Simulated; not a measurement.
# Ir6Hf2B8, PBE: a self-consistent calculation at fixed positions

Program: an electronic-structure code (development build), plane waves with its own PAW datasets. The cell is strained, with displaced atoms. It was generated, and needn't be a real material.

## Input

Lengths are in Å, energies in eV and positions fractional. Keys for the starting density, mixing and convergence are left out.

```yaml
crystal:
  lattice:
    - [7.598319, -0.007409, -0.000781]
    - [-3.805576, 6.582256, -0.00057]
    - [-0.000361, -0.000512, 3.50341]
  atoms:
    - { symbol: Ir, position: [0.071406, 0.327204, 0.251024] }
    - { symbol: Ir, position: [0.739224, 0.070852, 0.738937] }
    - { symbol: Ir, position: [0.664162, 0.737899, 0.242422] }
    - { symbol: Ir, position: [0.925686, 0.672889, 0.768362] }
    - { symbol: Ir, position: [0.240094, 0.918511, 0.257135] }
    - { symbol: Ir, position: [0.338191, 0.264215, 0.740303] }
    - { symbol: Hf, position: [0.329702, 0.667911, 0.746116] }
    - { symbol: Hf, position: [0.67152, 0.34124, 0.224409] }
    - { symbol: B, position: [0.009735, 0.000604, 0.021595] }
    - { symbol: B, position: [0.006908, 0.994661, 0.518441] }
    - { symbol: B, position: [0.394465, 0.446128, 0.273509] }
    - { symbol: B, position: [0.955711, 0.391795, 0.76522] }
    - { symbol: B, position: [0.557889, 0.958086, 0.241144] }
    - { symbol: B, position: [0.598967, 0.545801, 0.747224] }
    - { symbol: B, position: [0.049166, 0.610172, 0.247546] }
    - { symbol: B, position: [0.448449, 0.041214, 0.734886] }
kpoints:
  mp_grid: { grid: [3, 3, 5], shift: [0.5, 0.5, 0.0] }
magnetization:
  spin_polarized: false
scf:
  occupations: { method: fermi_dirac }
  lower_state_search: "off"
hamiltonian:
  pseudopotentials: { kind: paw }
  xc: pbe
basis:
  ecutwfc: 420
```

## Result

- Free energy: -104309.5976 eV per cell, -6519.3498 eV per atom (its zero depends on the PAW datasets)
- Energy extrapolated to zero smearing: -104309.5340 eV per cell
- Valence electrons: 178
- k-points at the start of the run: 23
- Spin: not polarised

Electrons near each atom are the smooth valence density's integral over a sphere (radii in Å: Ir 1.40, Hf 1.40, B 1.15). The spheres may overlap, only waves up to 11 Å⁻¹ are summed, and the values aren't ionic charges.

| Atom | Electrons |
|---|---|
| Ir 1 | 16.43 |
| Ir 2 | 16.46 |
| Ir 3 | 16.41 |
| Ir 4 | 16.48 |
| Ir 5 | 16.48 |
| Ir 6 | 16.49 |
| Hf 7 | 24.15 |
| Hf 8 | 24.16 |
| B 9 | 3.11 |
| B 10 | 3.11 |
| B 11 | 3.34 |
| B 12 | 3.24 |
| B 13 | 3.21 |
| B 14 | 3.34 |
| B 15 | 3.32 |
| B 16 | 3.17 |

Long-wave Fourier components of the smooth valence density, as its integral over the cell times exp(-iG·r), in electrons:

| h k l | d, Å | Re | Im |
|---|---|---|---|
| 1 -1 0 | 6.585 | -10.6 | -1.29 |
| 0 1 0 | 6.579 | -13.0 | 1.61 |
| 1 0 0 | 6.574 | -10.1 | 0.12 |
| 1 -2 0 | 3.802 | 7.22 | 1.88 |
| 2 -1 0 | 3.799 | 8.16 | -1.35 |
| 1 1 0 | 3.795 | 11.8 | -0.05 |
| 0 0 1 | 3.503 | 2.22 | 0.12 |
| 2 -2 0 | 3.293 | -30.1 | -2.66 |
| 0 2 0 | 3.289 | -29.2 | 2.37 |
| 2 0 0 | 3.287 | -29.3 | -2.77 |
| 1 -1 -1 | 3.093 | 16.3 | -2.37 |
| 1 -1 1 | 3.093 | -18.5 | -4.98 |
| 0 1 -1 | 3.093 | 13.8 | -1.37 |
| 1 0 -1 | 3.092 | -17.0 | 6.31 |

This state isn't known to be the ground state.
